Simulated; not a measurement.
# Sb4OsRh, a composed functional: a self-consistent calculation at fixed positions

Program: an electronic-structure code (development build), plane waves with its own PAW datasets. The cell is a crystal's, with a point defect. It was generated, and needn't be a real material.

## Input

Lengths are in Å, energies in eV and positions fractional. Keys for the starting density, mixing and convergence are left out.

```yaml
crystal:
  lattice:
    - [0.135706, 4.331857, 0.058112]
    - [7.045716, -1.945547, 0.028395]
    - [-0.03662, -0.060154, -4.424651]
  atoms:
    - { symbol: Sb, position: [0.200973, 0.40667, 0.503752] }
    - { symbol: Sb, position: [0.795105, 0.598912, 0.491331] }
    - { symbol: Os, position: [0.353716, 0.732812, 0.991788] }
    - { symbol: Rh, position: [0.667317, 0.275741, 0.983118] }
    - { symbol: Sb, position: [0.517067, 0.014002, 0.504679] }
    - { symbol: Sb, position: [0.979735, 0.999232, 0.009864] }
kpoints:
  mp_grid: { grid: [3, 2, 2], shift: [0, 0, 0] }
magnetization:
  spin_polarized: false
scf:
  occupations: { method: fermi_dirac }
hamiltonian:
  pseudopotentials: { kind: paw }
  xc:
    exchange: hjs_pbesol
    correlation: pbesol
    exx: { coeff: 0.279, omega: 0.204 }
basis:
  ecutwfc: 420
```

## Result

The hybrid ran on the mesh above. Its free energy and density were then corrected to a 4×3×4 mesh, by adding the change that a PBEsol run showed between the two meshes.

- Free energy: -43389.2159 eV per cell, -7231.5360 eV per atom (its zero depends on the PAW datasets)
- Valence electrons: 93
- k-points at the start of the run: 8
- Spin: not polarised

Electrons near each atom are the smooth valence density's integral over a sphere (radii in Å: Sb 1.40, Os 1.40, Rh 1.40). The spheres may overlap, only waves up to 11 Å⁻¹ are summed, and the values aren't ionic charges.

| Atom | Electrons |
|---|---|
| Sb 1 | 13.19 |
| Sb 2 | 13.18 |
| Os 3 | 14.56 |
| Rh 4 | 16.16 |
| Sb 5 | 13.05 |
| Sb 6 | 13.06 |

Long-wave Fourier components of the smooth valence density, as its integral over the cell times exp(-iG·r), in electrons:

| h k l | d, Å | Re | Im |
|---|---|---|---|
| 0 1 0 | 7.103 | 0.65 | -1.82 |
| 0 0 1 | 4.423 | 3.04 | 1.37 |
| 1 0 0 | 4.210 | -7.42 | 4.83 |
| 1 -1 0 | 4.067 | -12.2 | 1.50 |
| 0 1 -1 | 3.780 | 12.7 | -0.36 |
| 0 1 1 | 3.729 | 15.1 | -1.12 |
| 0 2 0 | 3.551 | 4.94 | -0.26 |
| 1 1 0 | 3.296 | 4.55 | 2.06 |
| 1 -2 0 | 3.099 | 0.99 | -1.52 |
| 1 0 -1 | 3.096 | 1.48 | 4.04 |
| 1 -1 -1 | 3.025 | -2.56 | 2.44 |
| 1 0 1 | 3.005 | 1.63 | 0.50 |
| 1 -1 1 | 2.964 | -2.87 | -1.91 |
| 0 2 -1 | 2.790 | -22.7 | 4.98 |

This state isn't known to be the ground state.
